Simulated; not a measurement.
# Rh3CaC2, a composed functional: a self-consistent calculation at fixed positions

Program: an electronic-structure code (development build), plane waves with its own PAW datasets. The cell is a known structure type with other elements put in, at an estimated volume. It was generated, and needn't be a real material.

## Input

Lengths are in Å, energies in eV and positions fractional. Keys for the starting density, mixing and convergence are left out.

```yaml
crystal:
  lattice:
    - [5.54392135, 0.0, 0.0]
    - [-2.77196068, 4.80117948, 0.0]
    - [0.0, 0.0, 2.91527745]
  atoms:
    - { symbol: Rh, position: [0.5, 0.0, 0.0], spin: 1.0 }
    - { symbol: Rh, position: [0.5, 0.5, 0.0], spin: -1.0 }
    - { symbol: Rh, position: [0.0, 0.5, 0.0], spin: 1.0 }
    - { symbol: Ca, position: [0.0, 0.0, 0.5], spin: 0.0 }
    - { symbol: C, position: [0.3333, 0.6667, 0.5], spin: 0.0 }
    - { symbol: C, position: [0.6666, 0.3333, 0.5], spin: 0.0 }
kpoints:
  mp_grid: { grid: [4, 4, 6], shift: [0, 0, 0] }
magnetization:
  spin_polarized: true
scf:
  occupations: { method: fermi_dirac }
hamiltonian:
  pseudopotentials: { kind: paw }
  xc: { preset: r2scan0, exx: 0.111 }
total_charge: 1
basis:
  ecutwfc: 500
```

## Result

- Free energy: -21585.3152 eV per cell, -3597.5525 eV per atom (its zero depends on the PAW datasets)
- Energy extrapolated to zero smearing: -21585.3030 eV per cell
- Valence electrons: 68
- k-points at the start of the run: 40
- Spin: collinear
- Total spin moment of the cell: about 0.2 μB

Electrons near each atom are the smooth valence density's integral over a sphere (radii in Å: Rh 1.40, Ca 1.40, C 1.06). The spheres may overlap, only waves up to 11 Å⁻¹ are summed, and the values aren't ionic charges. The spin moments are the program's own, from other spheres that don't overlap.

| Atom | Electrons | Spin moment, μB |
|---|---|---|
| Rh 1 | 16.46 | 0.24 |
| Rh 2 | 16.46 | -0.29 |
| Rh 3 | 16.46 | 0.24 |
| Ca 4 | 8.42 | 0.00 |
| C 5 | 3.70 | 0.01 |
| C 6 | 3.70 | 0.01 |

Long-wave Fourier components of the smooth valence density, as its integral over the cell times exp(-iG·r), in electrons:

| h k l | d, Å | Re | Im |
|---|---|---|---|
| 0 1 0 | 4.801 | -9.59 | 0.00 |
| 1 -1 0 | 4.801 | -9.59 | 0.00 |
| 1 0 0 | 4.801 | -9.59 | 0.00 |
| 0 0 1 | 2.915 | 21.4 | 0.00 |
| 1 -2 0 | 2.772 | -0.87 | 0.00 |
| 1 1 0 | 2.772 | -0.87 | 0.00 |
| 2 -1 0 | 2.772 | -0.87 | 0.00 |
| 0 1 1 | 2.492 | -11.8 | 0.00 |
| 0 1 -1 | 2.492 | -11.8 | 0.00 |
| 1 -1 1 | 2.492 | -11.8 | 0.00 |
| 1 -1 -1 | 2.492 | -11.8 | 0.00 |
| 1 0 1 | 2.492 | -11.8 | 0.00 |
| 1 0 -1 | 2.492 | -11.8 | 0.00 |
| 0 2 0 | 2.401 | 28.3 | 0.00 |

This state isn't known to be the ground state.
